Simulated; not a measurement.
# P2Ni2Y, PBE: a self-consistent calculation at fixed positions

Program: an electronic-structure code (development build), plane waves with its own PAW datasets. The cell matches entry 1538586 of the Crystallography Open Database, at 1.016 times its volume per atom.

## Input

Lengths are in Å, energies in eV and positions fractional. Keys for the starting density, mixing and convergence are left out.

```yaml
crystal:
  lattice:
    - [0.0, 3.879984, 0.0]
    - [3.879984, 0.0, 0.0]
    - [1.939992, 1.939992, -4.691372]
  atoms:
    - { symbol: P, position: [0.375, 0.375, 0.25] }
    - { symbol: P, position: [0.625, 0.625, 0.75] }
    - { symbol: Ni, position: [0.75, 0.25, 0.5] }
    - { symbol: Ni, position: [0.25, 0.75, 0.5] }
    - { symbol: "Y", position: [0.0, 0.0, 0.0] }
kpoints:
  mp_grid: { grid: [5, 5, 4], shift: [0.5, 0.5, 0.0] }
magnetization:
  spin_polarized: false
scf:
  occupations: { method: methfessel_paxton, width: 0.0316 }
  lower_state_search: "off"
hamiltonian:
  pseudopotentials: { kind: paw }
  xc: pbe
basis:
  ecutwfc: 420
```

## Result

- Free energy: -17044.6290 eV per cell, -3408.9258 eV per atom (its zero depends on the PAW datasets)
- Energy extrapolated to zero smearing: -17044.6288 eV per cell
- Valence electrons: 57
- k-points at the start of the run: 33
- Spin: not polarised

Electrons near each atom are the smooth valence density's integral over a sphere (radii in Å: P 1.39, Ni 1.38, Y 1.40). The spheres may overlap, only waves up to 11 Å⁻¹ are summed, and the values aren't ionic charges.

| Atom | Electrons |
|---|---|
| P 1 | 5.02 |
| P 2 | 5.02 |
| Ni 3 | 18.20 |
| Ni 4 | 18.20 |
| Y 5 | 8.99 |

Long-wave Fourier components of the smooth valence density, as its integral over the cell times exp(-iG·r), in electrons:

| h k l | d, Å | Re | Im |
|---|---|---|---|
| 0 0 1 | 4.691 | -24.0 | 0.00 |
| 0 1 0 | 3.586 | 2.88 | 0.00 |
| 0 1 1 | 3.586 | 2.88 | 0.00 |
| 1 0 0 | 3.586 | 2.88 | 0.00 |
| 1 0 1 | 3.586 | 2.88 | 0.00 |
| 1 1 1 | 2.744 | -18.6 | 0.00 |
| 1 -1 0 | 2.744 | -18.6 | 0.00 |
| 0 1 2 | 2.435 | 5.35 | 0.00 |
| 0 1 -1 | 2.435 | 5.35 | 0.00 |
| 1 0 2 | 2.435 | 5.35 | 0.00 |
| 1 0 -1 | 2.435 | 5.35 | 0.00 |
| 1 1 0 | 2.368 | 27.6 | 0.00 |
| 1 1 2 | 2.368 | 27.6 | 0.00 |
| 1 -1 1 | 2.368 | 27.6 | 0.00 |

This state isn't known to be the ground state.
